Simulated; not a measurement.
# O2Na5SNi, PBE: a self-consistent calculation at fixed positions

Program: an electronic-structure code (development build), plane waves with its own PAW datasets. The cell is strained, with displaced atoms. It was generated, and needn't be a real material.

## Input

Lengths are in Å, energies in eV and positions fractional. Keys for the starting density, mixing and convergence are left out.

```yaml
crystal:
  lattice:
    - [4.448635, -0.043058, 0.001343]
    - [-0.043058, 4.597289, 0.023956]
    - [0.002385, 0.042567, 7.908141]
  atoms:
    - { symbol: O, position: [0.96758, 0.992571, 0.213945] }
    - { symbol: O, position: [0.021885, 0.03131, 0.801552] }
    - { symbol: Na, position: [0.029727, 0.544304, 0.269538] }
    - { symbol: Na, position: [0.465287, 0.993732, 0.256831] }
    - { symbol: Na, position: [0.972658, 0.464691, 0.748953] }
    - { symbol: Na, position: [0.476584, 0.018528, 0.74654] }
    - { symbol: S, position: [0.523774, 0.474434, 0.51678] }
    - { symbol: Na, position: [0.972744, 0.94828, 0.487268] }
    - { symbol: Ni, position: [0.983156, 0.047538, 0.000114] }
kpoints:
  mp_grid: { grid: [4, 4, 3], shift: [0.0, 0.5, 0.5] }
magnetization:
  spin_polarized: false
scf:
  occupations: { method: fermi_dirac }
  lower_state_search: "off"
hamiltonian:
  pseudopotentials: { kind: paw }
  xc: pbe
basis:
  ecutwfc: 420
```

## Result

- Free energy: -15311.9292 eV per cell, -1701.3255 eV per atom (its zero depends on the PAW datasets)
- Energy extrapolated to zero smearing: -15311.8197 eV per cell
- Valence electrons: 81
- k-points at the start of the run: 24
- Spin: not polarised

Electrons near each atom are the smooth valence density's integral over a sphere (radii in Å: O 0.95, Na 1.40, S 1.32, Ni 1.38). The spheres may overlap, only waves up to 11 Å⁻¹ are summed, and the values aren't ionic charges.

| Atom | Electrons |
|---|---|
| O 1 | 5.75 |
| O 2 | 5.86 |
| Na 3 | 8.45 |
| Na 4 | 8.43 |
| Na 5 | 8.52 |
| Na 6 | 8.51 |
| S 7 | 5.29 |
| Na 8 | 8.40 |
| Ni 9 | 19.17 |

Long-wave Fourier components of the smooth valence density, as its integral over the cell times exp(-iG·r), in electrons:

| h k l | d, Å | Re | Im |
|---|---|---|---|
| 0 0 1 | 7.908 | 4.91 | -0.19 |
| 0 1 0 | 4.596 | 29.2 | -3.98 |
| 1 0 0 | 4.448 | 29.5 | 1.14 |
| 0 1 1 | 3.992 | 21.0 | -8.14 |
| 0 1 -1 | 3.956 | 8.44 | -5.26 |
| 0 0 2 | 3.954 | -11.8 | 3.19 |
| 1 0 1 | 3.878 | 12.6 | -1.10 |
| 1 0 -1 | 3.876 | 15.2 | 1.15 |
| 1 -1 0 | 3.227 | 4.91 | 1.26 |
| 1 1 0 | 3.166 | 5.71 | -1.27 |
| 0 1 2 | 3.013 | 7.95 | -0.55 |
| 1 -1 -1 | 2.995 | 6.95 | 7.84 |
| 0 1 -2 | 2.982 | 8.62 | -2.66 |
| 1 -1 1 | 2.981 | 7.02 | 7.18 |

This state isn't known to be the ground state.
